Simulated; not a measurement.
# Ni2Ga2, a composed functional: a self-consistent calculation at fixed positions

Program: an electronic-structure code (development build), plane waves with its own PAW datasets. The cell is a crystal's, with a point defect. It was generated, and needn't be a real material.

## Input

Lengths are in Å, energies in eV and positions fractional. Keys for the starting density, mixing and convergence are left out.

```yaml
crystal:
  lattice:
    - [1.973046, 3.513845, 0.003107]
    - [-1.97058, 3.512421, 0.023764]
    - [-0.024942, 0.018732, 4.801078]
  atoms:
    - { symbol: Ni, position: [0.339609, 0.325247, 0.135394] }
    - { symbol: Ni, position: [0.667355, 0.675652, 0.870946] }
    - { symbol: Ga, position: [0.98921, 0.001753, 0.006175] }
    - { symbol: Ga, position: [0.670026, 0.659525, 0.37335] }
kpoints:
  mp_grid: { grid: [5, 5, 4], shift: [0.0, 0.5, 0.0] }
magnetization:
  spin_polarized: false
scf:
  occupations: { method: fermi_dirac }
  lower_state_search: "off"
hamiltonian:
  pseudopotentials: { kind: paw }
  xc: { exchange: b88, correlation: lda }
basis:
  ecutwfc: 420
```

## Result

- Free energy: -19411.3225 eV per cell, -4852.8306 eV per atom (its zero depends on the PAW datasets)
- Energy extrapolated to zero smearing: -19411.2793 eV per cell
- Valence electrons: 62
- k-points at the start of the run: 51
- Spin: not polarised

Electrons near each atom are the smooth valence density's integral over a sphere (radii in Å: Ni 1.38, Ga 1.40). The spheres may overlap, only waves up to 11 Å⁻¹ are summed, and the values aren't ionic charges.

| Atom | Electrons |
|---|---|
| Ni 1 | 17.85 |
| Ni 2 | 17.81 |
| Ga 3 | 12.34 |
| Ga 4 | 12.08 |

Long-wave Fourier components of the smooth valence density, as its integral over the cell times exp(-iG·r), in electrons:

| h k l | d, Å | Re | Im |
|---|---|---|---|
| 0 0 1 | 4.801 | 24.9 | -8.67 |
| 1 1 0 | 3.513 | -10.4 | -7.65 |
| 1 0 0 | 3.440 | -9.95 | 9.50 |
| 0 1 0 | 3.438 | -8.67 | 8.10 |
| 1 1 1 | 2.846 | 13.4 | 8.28 |
| 1 1 -1 | 2.825 | -8.86 | 3.35 |
| 0 1 1 | 2.812 | -8.14 | -1.66 |
| 1 0 -1 | 2.803 | 13.7 | -7.45 |
| 1 0 1 | 2.789 | -8.65 | -1.00 |
| 0 1 -1 | 2.778 | 16.0 | -8.05 |
| 0 0 2 | 2.400 | 5.66 | 7.24 |
| 2 1 0 | 2.014 | 35.0 | -0.10 |
| 1 2 0 | 2.013 | 34.9 | 0.22 |
| 1 1 2 | 1.989 | 31.7 | -4.54 |

This state isn't known to be the ground state.
